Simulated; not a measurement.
# C4O4, r2SCAN: a self-consistent calculation at fixed positions

Program: an electronic-structure code (development build), plane waves with its own PAW datasets. The cell is strained, with displaced atoms. It was generated, and needn't be a real material.

## Input

Lengths are in Å, energies in eV and positions fractional. Keys for the starting density, mixing and convergence are left out.

```yaml
crystal:
  lattice:
    - [5.68839287, -0.14098618, 0.03608236]
    - [-0.14098618, 5.82865415, -0.00179818]
    - [0.03608236, -0.00179818, 5.83280937]
  atoms:
    - { symbol: C, position: [0.95570252, 0.95751878, 0.95205212] }
    - { symbol: C, position: [0.54542331, 0.04473344, 0.45721407] }
    - { symbol: C, position: [0.46004149, 0.5432676, 0.04017825] }
    - { symbol: C, position: [0.04099204, 0.45722012, 0.53932842] }
    - { symbol: O, position: [0.06471779, 0.06432486, 0.06488204] }
    - { symbol: O, position: [0.42854124, 0.92389597, 0.56126073] }
    - { symbol: O, position: [0.5637032, 0.43321877, 0.93607933] }
    - { symbol: O, position: [0.9352141, 0.56635033, 0.42718758] }
kpoints:
  mp_grid: { grid: [3, 3, 3], shift: [0.0, 0.5, 0.5] }
magnetization:
  spin_polarized: false
scf:
  occupations: { method: fermi_dirac, width: 0.0579 }
  lower_state_search: "off"
hamiltonian:
  pseudopotentials: { kind: paw }
  xc: r2scan
total_charge: 2
basis:
  ecutwfc: 500
```

## Result

- Free energy: -3261.8950 eV per cell, -407.7369 eV per atom (its zero depends on the PAW datasets)
- Energy extrapolated to zero smearing: -3261.8074 eV per cell
- Valence electrons: 38
- k-points at the start of the run: 14
- Spin: not polarised

Electrons near each atom are the smooth valence density's integral over a sphere (radii in Å: C 1.06, O 0.95). The spheres may overlap, only waves up to 11 Å⁻¹ are summed, and the values aren't ionic charges.

| Atom | Electrons |
|---|---|
| C 1 | 4.79 |
| C 2 | 4.59 |
| C 3 | 4.85 |
| C 4 | 4.61 |
| O 5 | 6.02 |
| O 6 | 5.95 |
| O 7 | 6.04 |
| O 8 | 5.95 |

Long-wave Fourier components of the smooth valence density, as its integral over the cell times exp(-iG·r), in electrons:

| h k l | d, Å | Re | Im |
|---|---|---|---|
| 0 0 1 | 5.832 | 0.05 | -0.31 |
| 0 1 0 | 5.823 | -0.12 | 0.32 |
| 1 0 0 | 5.683 | 0.08 | -0.07 |
| 1 -1 0 | 4.170 | 0.04 | -4.51 |
| 0 1 -1 | 4.121 | 0.00 | -5.06 |
| 0 1 1 | 4.121 | -0.01 | -4.71 |
| 1 0 1 | 4.096 | 0.06 | -4.44 |
| 1 0 -1 | 4.045 | -0.17 | 4.83 |
| 1 1 0 | 3.971 | 0.49 | -4.74 |
| 1 -1 1 | 3.408 | 22.2 | -0.72 |
| 1 -1 -1 | 3.378 | 22.6 | 0.34 |
| 1 1 1 | 3.296 | 21.6 | 1.68 |
| 1 1 -1 | 3.269 | 21.5 | -1.04 |
| 0 0 2 | 2.916 | 18.2 | 0.61 |

This state isn't known to be the ground state.
